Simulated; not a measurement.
# Ni5Yb, PBE: a self-consistent calculation at fixed positions

Program: an electronic-structure code (development build), plane waves with its own PAW datasets. The cell is disordered. It was generated, and needn't be a real material.

## Input

Lengths are in Å, energies in eV and positions fractional. Keys for the starting density, mixing and convergence are left out.

```yaml
crystal:
  lattice:
    - [4.350842, 0.28965, 0.023811]
    - [0.043674, 4.305926, -0.199496]
    - [0.823682, 1.005777, 4.670355]
  atoms:
    - { symbol: Ni, position: [0.83193, 0.045913, 0.996821] }
    - { symbol: Ni, position: [0.76861, 0.684304, 0.406133] }
    - { symbol: Ni, position: [0.682944, 0.171407, 0.57802] }
    - { symbol: Ni, position: [0.541826, 0.66724, 0.879042] }
    - { symbol: Ni, position: [0.03081, 0.533288, 0.981497] }
    - { symbol: Yb, position: [0.259576, 0.041021, 0.310239] }
kpoints:
  mp_grid: { grid: [4, 4, 4], shift: [0.5, 0.5, 0.0] }
magnetization:
  spin_polarized: false
scf:
  occupations: { method: fermi_dirac }
  lower_state_search: "off"
hamiltonian:
  pseudopotentials: { kind: paw }
  xc: pbe
basis:
  ecutwfc: 420
```

## Result

- Free energy: -42991.8209 eV per cell, -7165.3035 eV per atom (its zero depends on the PAW datasets)
- Energy extrapolated to zero smearing: -42991.5935 eV per cell
- Valence electrons: 114
- k-points at the start of the run: 32
- Spin: not polarised

Electrons near each atom are the smooth valence density's integral over a sphere (radii in Å: Ni 1.38, Yb 1.40). The spheres may overlap, only waves up to 11 Å⁻¹ are summed, and the values aren't ionic charges.

| Atom | Electrons |
|---|---|
| Ni 1 | 18.02 |
| Ni 2 | 17.96 |
| Ni 3 | 17.85 |
| Ni 4 | 17.78 |
| Ni 5 | 17.83 |
| Yb 6 | 22.27 |

Long-wave Fourier components of the smooth valence density, as its integral over the cell times exp(-iG·r), in electrons:

| h k l | d, Å | Re | Im |
|---|---|---|---|
| 0 0 1 | 4.705 | 8.56 | -6.92 |
| 1 0 0 | 4.278 | 2.19 | 24.8 |
| 0 1 0 | 4.247 | 11.9 | 7.87 |
| 1 0 1 | 3.491 | -1.85 | -15.2 |
| 0 1 1 | 3.424 | -12.6 | -5.91 |
| 1 1 0 | 3.087 | -9.28 | -7.26 |
| 1 -1 0 | 2.946 | 0.42 | 0.79 |
| 0 1 -1 | 2.937 | -12.3 | 23.6 |
| 1 1 1 | 2.924 | -8.12 | 21.4 |
| 1 0 -1 | 2.916 | 29.8 | 5.52 |
| 1 -1 1 | 2.516 | -25.6 | 18.0 |
| 1 -1 -1 | 2.478 | 20.9 | 37.1 |
| 0 0 2 | 2.352 | 24.9 | 25.5 |
| 1 1 -1 | 2.336 | 15.7 | -10.7 |

This state isn't known to be the ground state.
